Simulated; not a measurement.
# Cs4Cl11SiFe4, PBE: a self-consistent calculation at fixed positions

Program: an electronic-structure code (development build), plane waves with its own PAW datasets. The cell is a crystal's, with a point defect. It was generated, and needn't be a real material.

## Input

Lengths are in Å, energies in eV and positions fractional. Keys for the starting density, mixing and convergence are left out.

```yaml
crystal:
  lattice:
    - [3.517458, 6.079086, 0.004392]
    - [-3.518188, 6.079507, -0.007225]
    - [0.019367, -0.002726, 11.723765]
  atoms:
    - { symbol: Cs, position: [0.360918, 0.335828, 0.371502] }
    - { symbol: Cs, position: [0.378502, 0.324602, 0.869861] }
    - { symbol: Cs, position: [0.682712, 0.657732, 0.144169] }
    - { symbol: Cs, position: [0.685161, 0.669726, 0.63063] }
    - { symbol: Cl, position: [0.147376, 0.130602, 0.124118] }
    - { symbol: Cl, position: [0.177471, 0.148904, 0.625458] }
    - { symbol: Cl, position: [0.840127, 0.337896, 0.363102] }
    - { symbol: Cl, position: [0.853039, 0.313783, 0.893131] }
    - { symbol: Cl, position: [0.663989, 0.171878, 0.135104] }
    - { symbol: Cl, position: [0.660422, 0.158958, 0.615125] }
    - { symbol: Cl, position: [0.868345, 0.845677, 0.36403] }
    - { symbol: Cl, position: [0.861812, 0.841481, 0.876889] }
    - { symbol: Cl, position: [0.160142, 0.696598, 0.113339] }
    - { symbol: Si, position: [0.118271, 0.679927, 0.647763] }
    - { symbol: Cl, position: [0.260793, 0.888718, 0.385063] }
    - { symbol: Cl, position: [0.332977, 0.835474, 0.880329] }
    - { symbol: Fe, position: [0.028951, 0.954557, 0.993082] }
    - { symbol: Fe, position: [0.034289, 0.947154, 0.484555] }
    - { symbol: Fe, position: [0.999931, 0.969304, 0.260901] }
    - { symbol: Fe, position: [0.010669, 0.997266, 0.751862] }
kpoints:
  mp_grid: { grid: [3, 3, 2], shift: [0.0, 0.0, 0.5] }
magnetization:
  spin_polarized: false
scf:
  occupations: { method: fermi_dirac, width: 0.0256 }
  lower_state_search: "off"
hamiltonian:
  pseudopotentials: { kind: paw }
  xc: pbe
basis:
  ecutwfc: 420
```

## Result

- Free energy: -53129.6903 eV per cell, -2656.4845 eV per atom (its zero depends on the PAW datasets)
- Energy extrapolated to zero smearing: -53129.6699 eV per cell
- Valence electrons: 181
- k-points at the start of the run: 9
- Spin: not polarised

Electrons near each atom are the smooth valence density's integral over a sphere (radii in Å: Cs 1.40, Cl 1.28, Si 1.40, Fe 1.40). The spheres may overlap, only waves up to 11 Å⁻¹ are summed, and the values aren't ionic charges.

| Atom | Electrons |
|---|---|
| Cs 1 | 6.70 |
| Cs 2 | 6.70 |
| Cs 3 | 6.70 |
| Cs 4 | 6.70 |
| Cl 5 | 6.24 |
| Cl 6 | 6.18 |
| Cl 7 | 6.22 |
| Cl 8 | 6.23 |
| Cl 9 | 6.20 |
| Cl 10 | 6.17 |
| Cl 11 | 6.57 |
| Cl 12 | 6.31 |
| Cl 13 | 6.35 |
| Si 14 | 3.07 |
| Cl 15 | 6.77 |
| Cl 16 | 6.24 |
| Fe 17 | 15.97 |
| Fe 18 | 16.37 |
| Fe 19 | 16.18 |
| Fe 20 | 15.53 |

Long-wave Fourier components of the smooth valence density, as its integral over the cell times exp(-iG·r), in electrons:

| h k l | d, Å | Re | Im |
|---|---|---|---|
| 0 0 1 | 11.724 | 2.04 | -4.30 |
| 0 1 0 | 6.090 | 62.2 | 8.49 |
| 1 0 0 | 6.089 | 59.7 | -3.59 |
| 1 1 0 | 6.079 | 61.3 | 4.84 |
| 0 0 2 | 5.862 | -1.90 | 9.35 |
| 0 1 -1 | 5.411 | -5.15 | 1.82 |
| 1 0 1 | 5.410 | 0.82 | -4.56 |
| 1 0 -1 | 5.398 | -0.51 | 3.24 |
| 1 1 -1 | 5.398 | -0.34 | 4.52 |
| 0 1 1 | 5.397 | 1.12 | 2.06 |
| 1 1 1 | 5.396 | 6.63 | -4.51 |
| 0 1 -2 | 4.230 | 1.26 | 0.34 |
| 1 0 2 | 4.229 | 5.17 | 1.55 |
| 1 1 -2 | 4.221 | 7.63 | -10.5 |

This state isn't known to be the ground state.
